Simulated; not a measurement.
# Cd2Ca2, LDA: a self-consistent calculation at fixed positions

Program: an electronic-structure code (development build), plane waves with its own PAW datasets. The cell is a known structure type with other elements put in, then strained and with its atoms displaced. It was generated, and needn't be a real material.

## Input

Lengths are in Å, energies in eV and positions fractional. Keys for the starting density, mixing and convergence are left out.

```yaml
crystal:
  lattice:
    - [4.19375, 0.003504, -0.008988]
    - [2.091945, -6.008348, -0.058414]
    - [0.010243, -0.043681, -4.809857]
  atoms:
    - { symbol: Cd, position: [0.462325, 0.115887, 0.985197] }
    - { symbol: Cd, position: [0.448193, 0.858201, 0.486507] }
    - { symbol: Ca, position: [0.187016, 0.636616, 0.972376] }
    - { symbol: Ca, position: [0.960599, 0.352148, 0.540874] }
kpoints:
  mp_grid: { grid: [5, 3, 4], shift: [0.0, 0.0, 0.0] }
magnetization:
  spin_polarized: false
scf:
  occupations: { method: fermi_dirac }
  lower_state_search: "off"
hamiltonian:
  pseudopotentials: { kind: paw }
  xc: lda
basis:
  ecutwfc: 420
```

## Result

- Free energy: -19781.3459 eV per cell, -4945.3365 eV per atom (its zero depends on the PAW datasets)
- Energy extrapolated to zero smearing: -19781.2962 eV per cell
- Valence electrons: 60
- k-points at the start of the run: 31
- Spin: not polarised

Electrons near each atom are the smooth valence density's integral over a sphere (radii in Å: Cd 1.40, Ca 1.40). The spheres may overlap, only waves up to 11 Å⁻¹ are summed, and the values aren't ionic charges.

| Atom | Electrons |
|---|---|
| Cd 1 | 18.77 |
| Cd 2 | 18.78 |
| Ca 3 | 8.42 |
| Ca 4 | 8.42 |

Long-wave Fourier components of the smooth valence density, as its integral over the cell times exp(-iG·r), in electrons:

| h k l | d, Å | Re | Im |
|---|---|---|---|
| 0 1 0 | 6.009 | 14.3 | 1.64 |
| 0 0 1 | 4.809 | 0.12 | 3.38 |
| 1 0 0 | 3.962 | -21.0 | -13.3 |
| 1 1 0 | 3.958 | -18.8 | -7.51 |
| 0 1 1 | 3.788 | 3.80 | -13.7 |
| 0 1 -1 | 3.722 | -1.10 | -10.6 |
| 1 1 1 | 3.071 | -3.94 | 28.3 |
| 1 0 -1 | 3.061 | -3.96 | -6.92 |
| 1 0 1 | 3.055 | -2.97 | -3.73 |
| 1 1 -1 | 3.041 | -1.45 | 29.8 |
| 0 2 0 | 3.005 | -3.79 | -0.38 |
| 1 -1 0 | 2.899 | -27.8 | 1.34 |
| 1 2 0 | 2.894 | -5.77 | 4.40 |
| 0 2 1 | 2.569 | 6.13 | -32.7 |

This state isn't known to be the ground state.
